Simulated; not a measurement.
# F8Ir2Cd2, PBE: a self-consistent calculation at fixed positions

Program: an electronic-structure code (development build), plane waves with its own PAW datasets. The cell is a known structure type with other elements put in, at an estimated volume. It was generated, and needn't be a real material.

## Input

Lengths are in Å, energies in eV and positions fractional. Keys for the starting density, mixing and convergence are left out.

```yaml
crystal:
  lattice:
    - [4.765323, 0.0, 0.0]
    - [0.0, 4.786521, 0.0]
    - [0.0, 0.0, 6.651491]
  atoms:
    - { symbol: F, position: [0.36, 0.6703, 0.0] }
    - { symbol: F, position: [0.64, 0.1703, 0.5] }
    - { symbol: Ir, position: [0.6657, 0.7306, 0.0] }
    - { symbol: Ir, position: [0.3343, 0.2306, 0.5] }
    - { symbol: F, position: [0.7009, 0.0421, 0.0] }
    - { symbol: F, position: [0.2991, 0.5421, 0.5] }
    - { symbol: Cd, position: [0.14161, 0.25, 0.0] }
    - { symbol: Cd, position: [0.85839, 0.75, 0.5] }
    - { symbol: F, position: [0.8052, 0.6013, 0.1798] }
    - { symbol: F, position: [0.8052, 0.6013, 0.8202] }
    - { symbol: F, position: [0.1948, 0.1013, 0.6798] }
    - { symbol: F, position: [0.1948, 0.1013, 0.3202] }
kpoints:
  mp_grid: { grid: [4, 4, 3], shift: [0.5, 0.5, 0.0] }
magnetization:
  spin_polarized: false
scf:
  occupations: { method: fermi_dirac, width: 0.0314 }
  lower_state_search: "off"
hamiltonian:
  pseudopotentials: { kind: paw }
  xc: pbe
basis:
  ecutwfc: 420
```

## Result

- Free energy: -46782.4185 eV per cell, -3898.5349 eV per atom (its zero depends on the PAW datasets)
- Energy extrapolated to zero smearing: -46782.4097 eV per cell
- Valence electrons: 130
- k-points at the start of the run: 8
- Spin: not polarised

Electrons near each atom are the smooth valence density's integral over a sphere (radii in Å: F 0.96, Ir 1.40, Cd 1.40). The spheres may overlap, only waves up to 11 Å⁻¹ are summed, and the values aren't ionic charges.

| Atom | Electrons |
|---|---|
| F 1 | 7.42 |
| F 2 | 7.42 |
| Ir 3 | 23.06 |
| Ir 4 | 23.06 |
| F 5 | 7.37 |
| F 6 | 7.37 |
| Cd 7 | 18.94 |
| Cd 8 | 18.94 |
| F 9 | 7.38 |
| F 10 | 7.38 |
| F 11 | 7.38 |
| F 12 | 7.38 |

Long-wave Fourier components of the smooth valence density, as its integral over the cell times exp(-iG·r), in electrons:

| h k l | d, Å | Re | Im |
|---|---|---|---|
| 1 0 0 | 4.765 | 4.58 | 0.00 |
| 0 1 1 | 3.885 | -5.26 | 5.69 |
| 0 1 -1 | 3.885 | -5.26 | 5.69 |
| 1 0 1 | 3.874 | 0.00 | 7.93 |
| 1 0 -1 | 3.874 | 0.00 | 7.93 |
| 1 1 0 | 3.377 | -43.3 | -4.83 |
| 1 -1 0 | 3.377 | 43.3 | -4.83 |
| 0 0 2 | 3.326 | 58.4 | 0.00 |
| 1 1 1 | 3.011 | -1.13 | -30.2 |
| 1 1 -1 | 3.011 | -1.13 | -30.2 |
| 1 -1 1 | 3.011 | -1.13 | 30.2 |
| 1 -1 -1 | 3.011 | -1.13 | 30.2 |
| 1 0 2 | 2.727 | -7.30 | 0.00 |
| 1 0 -2 | 2.727 | -7.30 | 0.00 |

This state isn't known to be the ground state.
